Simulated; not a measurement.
# Sn2S2Ni3, r2SCAN: a self-consistent calculation at fixed positions

Program: an electronic-structure code (development build), plane waves with its own PAW datasets. The cell is strained, with displaced atoms. It was generated, and needn't be a real material.

## Input

Lengths are in Å, energies in eV and positions fractional. Keys for the starting density, mixing and convergence are left out.

```yaml
crystal:
  lattice:
    - [5.373607, 0.132912, -0.012014]
    - [2.747272, 4.730156, 0.001988]
    - [2.659588, 1.606007, 4.433885]
  atoms:
    - { symbol: Sn, position: [0.543412, 0.475865, 0.504811] }
    - { symbol: S, position: [0.214208, 0.214161, 0.206512] }
    - { symbol: S, position: [0.746163, 0.793842, 0.782955] }
    - { symbol: Sn, position: [0.992678, 0.978447, 0.012446] }
    - { symbol: Ni, position: [0.992791, 0.470519, 0.52053] }
    - { symbol: Ni, position: [0.503338, 0.031586, 0.473156] }
    - { symbol: Ni, position: [0.503283, 0.457663, 0.01232] }
kpoints:
  mp_grid: { grid: [4, 4, 4], shift: [0.0, 0.5, 0.0] }
magnetization:
  spin_polarized: true
scf:
  occupations: { method: fermi_dirac, width: 0.0312 }
hamiltonian:
  pseudopotentials: { kind: paw }
  xc: r2scan
basis:
  ecutwfc: 500
```

## Result

- Free energy: -31426.8763 eV per cell, -4489.5538 eV per atom (its zero depends on the PAW datasets)
- Energy extrapolated to zero smearing: -31426.8719 eV per cell
- Valence electrons: 94
- k-points at the start of the run: 32
- Spin: collinear, with every site's spin moment under 0.01 μB

Electrons near each atom are the smooth valence density's integral over a sphere (radii in Å: Sn 1.40, S 1.32, Ni 1.38). The spheres may overlap, only waves up to 11 Å⁻¹ are summed, and the values aren't ionic charges.

| Atom | Electrons |
|---|---|
| Sn 1 | 12.26 |
| S 2 | 5.65 |
| S 3 | 5.57 |
| Sn 4 | 12.27 |
| Ni 5 | 18.06 |
| Ni 6 | 18.27 |
| Ni 7 | 18.17 |

Long-wave Fourier components of the smooth valence density, as the integral over the cell of the density times exp(-iG·r), in electrons:

| h k l | d, Å | Re | Im |
|---|---|---|---|
| 1 1 1 | 4.441 | 42.3 | 5.48 |
| 0 0 1 | 4.437 | -13.5 | -2.25 |
| 0 1 0 | 4.401 | -13.1 | -10.3 |
| 1 0 0 | 4.345 | -14.4 | 4.76 |
| 1 1 0 | 3.878 | -2.27 | 3.43 |
| 0 1 1 | 3.815 | -1.81 | 0.13 |
| 1 0 1 | 3.755 | -2.81 | 0.73 |
| 1 2 1 | 2.735 | 5.94 | -10.4 |
| 0 1 -1 | 2.710 | 6.77 | 6.97 |
| 1 1 2 | 2.707 | 4.57 | -0.68 |
| 1 0 -1 | 2.705 | 5.70 | -5.96 |
| 2 1 1 | 2.686 | 4.17 | -0.08 |
| 1 -1 0 | 2.647 | 4.72 | -7.14 |
| 1 2 0 | 2.336 | -12.3 | 5.42 |

This state isn't known to be the ground state.
